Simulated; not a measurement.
# Co2B6V2TmBi2BrO4, PBE: a self-consistent calculation at fixed positions

Program: an electronic-structure code (development build), plane waves with its own PAW datasets. The cell is a stack of two films. It was generated, and needn't be a real material.

## Input

Lengths are in Å, energies in eV and positions fractional. Keys for the starting density, mixing and convergence are left out.

```yaml
crystal:
  lattice:
    - [9.094001, 0.024281, 0.000679]
    - [0.252304, -3.424395, -0.092017]
    - [0.000583, 0.208282, 7.789341]
  atoms:
    - { symbol: Co, position: [0.037032, 0.244995, 0.253266] }
    - { symbol: Co, position: [0.854813, 0.850508, 0.08358] }
    - { symbol: B, position: [0.129767, 0.695751, 0.252783] }
    - { symbol: B, position: [0.750428, 0.409415, 0.081881] }
    - { symbol: V, position: [0.589835, 0.994182, 0.259112] }
    - { symbol: V, position: [0.3074, 0.1212, 0.085284] }
    - { symbol: B, position: [0.792451, 0.39711, 0.259237] }
    - { symbol: B, position: [0.095359, 0.730992, 0.080449] }
    - { symbol: B, position: [0.390501, 0.593487, 0.251925] }
    - { symbol: B, position: [0.493973, 0.530964, 0.087776] }
    - { symbol: Tm, position: [0.914736, 0.580071, 0.537515] }
    - { symbol: Bi, position: [0.651363, 0.065223, 0.82256] }
    - { symbol: Bi, position: [0.186408, 0.071561, 0.819016] }
    - { symbol: Br, position: [0.420044, 0.590326, 0.533677] }
    - { symbol: O, position: [0.771052, 0.576368, 0.821185] }
    - { symbol: O, position: [0.772944, 0.077873, 0.540632] }
    - { symbol: O, position: [0.06354, 0.55401, 0.820518] }
    - { symbol: O, position: [0.058775, 0.072523, 0.534126] }
kpoints:
  mp_grid: { grid: [2, 5, 3], shift: [0.5, 0.0, 0.5] }
magnetization:
  spin_polarized: false
scf:
  occupations: { method: fermi_dirac }
  lower_state_search: "off"
hamiltonian:
  pseudopotentials: { kind: paw }
  xc: pbe
basis:
  ecutwfc: 420
```

## Result

- Free energy: -59757.6635 eV per cell, -3319.8702 eV per atom (its zero depends on the PAW datasets)
- Energy extrapolated to zero smearing: -59757.3378 eV per cell
- Valence electrons: 162
- k-points at the start of the run: 15
- Spin: not polarised

Electrons near each atom are the smooth valence density's integral over a sphere (radii in Å: Co 1.39, B 1.15, V 1.40, Tm 1.40, Bi 1.40, Br 1.40, O 0.95). The spheres may overlap, only waves up to 11 Å⁻¹ are summed, and the values aren't ionic charges.

| Atom | Electrons |
|---|---|
| Co 1 | 17.22 |
| Co 2 | 17.10 |
| B 3 | 3.45 |
| B 4 | 3.44 |
| V 5 | 11.96 |
| V 6 | 12.44 |
| B 7 | 3.16 |
| B 8 | 3.24 |
| B 9 | 2.99 |
| B 10 | 2.97 |
| Tm 11 | 21.28 |
| Bi 12 | 13.07 |
| Bi 13 | 13.23 |
| Br 14 | 6.05 |
| O 15 | 5.77 |
| O 16 | 5.63 |
| O 17 | 5.74 |
| O 18 | 5.61 |

Long-wave Fourier components of the smooth valence density, as its integral over the cell times exp(-iG·r), in electrons:

| h k l | d, Å | Re | Im |
|---|---|---|---|
| 1 0 0 | 9.071 | 34.2 | 18.0 |
| 0 0 1 | 7.781 | 8.36 | -11.0 |
| 1 0 1 | 5.918 | -14.1 | -8.71 |
| 1 0 -1 | 5.894 | -10.4 | -6.92 |
| 2 0 0 | 4.536 | 3.10 | 2.51 |
| 2 0 1 | 3.925 | -15.5 | -26.9 |
| 2 0 -1 | 3.912 | -31.6 | 10.2 |
| 0 0 2 | 3.890 | -4.71 | -15.3 |
| 1 0 2 | 3.581 | 14.5 | -1.12 |
| 1 0 -2 | 3.570 | 4.57 | 17.6 |
| 0 1 0 | 3.421 | 15.7 | -4.11 |
| 1 1 0 | 3.279 | -31.7 | -1.14 |
| 0 1 -1 | 3.196 | 27.4 | 5.88 |
| 1 -1 0 | 3.129 | 2.44 | -5.05 |

This state isn't known to be the ground state.
